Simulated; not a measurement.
# Mn2V2Cl7, a composed functional: a self-consistent calculation at fixed positions

Program: an electronic-structure code (development build), plane waves with its own PAW datasets. The cell is a known structure type with other elements put in, at an estimated volume. It was generated, and needn't be a real material.

## Input

Lengths are in Å, energies in eV and positions fractional. Keys for the starting density, mixing and convergence are left out.

```yaml
crystal:
  lattice:
    - [4.332104, 5.621612, 0.0]
    - [4.332104, -5.621612, 0.0]
    - [1.505785, 0.0, -6.224148]
  atoms:
    - { symbol: Mn, position: [0.311, 0.689, 0.5] }
    - { symbol: Mn, position: [0.689, 0.311, 0.5] }
    - { symbol: V, position: [0.239, 0.239, 0.097] }
    - { symbol: V, position: [0.761, 0.761, 0.903] }
    - { symbol: Cl, position: [0.0, 0.0, 0.0] }
    - { symbol: Cl, position: [0.41, 0.41, 0.781] }
    - { symbol: Cl, position: [0.59, 0.59, 0.219] }
    - { symbol: Cl, position: [0.392, 0.07, 0.286] }
    - { symbol: Cl, position: [0.93, 0.608, 0.714] }
    - { symbol: Cl, position: [0.608, 0.93, 0.714] }
    - { symbol: Cl, position: [0.07, 0.392, 0.286] }
kpoints:
  mp_grid: { grid: [3, 3, 3], shift: [0.5, 0.5, 0.5] }
magnetization:
  spin_polarized: false
scf:
  occupations: { method: fermi_dirac }
  lower_state_search: "off"
hamiltonian:
  pseudopotentials: { kind: paw }
  xc:
    exchange: { pbe: { weight: 1.0, kappa: 1.125, mu: 0.1401 } }
    correlation: { pbe: { weight: 1.0, beta: 0.0684 } }
basis:
  ecutwfc: 420
```

## Result

- Free energy: -20955.2446 eV per cell, -1905.0222 eV per atom (its zero depends on the PAW datasets)
- Energy extrapolated to zero smearing: -20954.7083 eV per cell
- Valence electrons: 105
- k-points at the start of the run: 10
- Spin: not polarised

Electrons near each atom are the smooth valence density's integral over a sphere (radii in Å: Mn 1.40, V 1.40, Cl 1.28). The spheres may overlap, only waves up to 11 Å⁻¹ are summed, and the values aren't ionic charges.

| Atom | Electrons |
|---|---|
| Mn 1 | 13.79 |
| Mn 2 | 13.79 |
| V 3 | 12.54 |
| V 4 | 12.54 |
| Cl 5 | 6.29 |
| Cl 6 | 6.25 |
| Cl 7 | 6.25 |
| Cl 8 | 6.26 |
| Cl 9 | 6.26 |
| Cl 10 | 6.26 |
| Cl 11 | 6.26 |

Long-wave Fourier components of the smooth valence density, as its integral over the cell times exp(-iG·r), in electrons:

| h k l | d, Å | Re | Im |
|---|---|---|---|
| 0 1 0 | 6.740 | -11.2 | 0.00 |
| 1 0 0 | 6.740 | -11.2 | 0.00 |
| 0 0 1 | 6.224 | -5.33 | 0.00 |
| 1 -1 0 | 5.622 | 10.4 | 0.00 |
| 0 1 1 | 5.073 | -3.54 | 0.00 |
| 1 0 1 | 5.073 | -3.54 | 0.00 |
| 1 1 0 | 4.211 | -5.58 | 0.00 |
| 0 1 -1 | 4.196 | 29.6 | 0.00 |
| 1 0 -1 | 4.196 | 29.6 | 0.00 |
| 1 -1 1 | 4.172 | 42.4 | 0.00 |
| 1 -1 -1 | 4.172 | 42.4 | 0.00 |
| 1 1 1 | 3.945 | -44.1 | 0.00 |
| 1 -2 0 | 3.424 | 16.9 | 0.00 |
| 2 -1 0 | 3.424 | 16.9 | 0.00 |

This state isn't known to be the ground state.
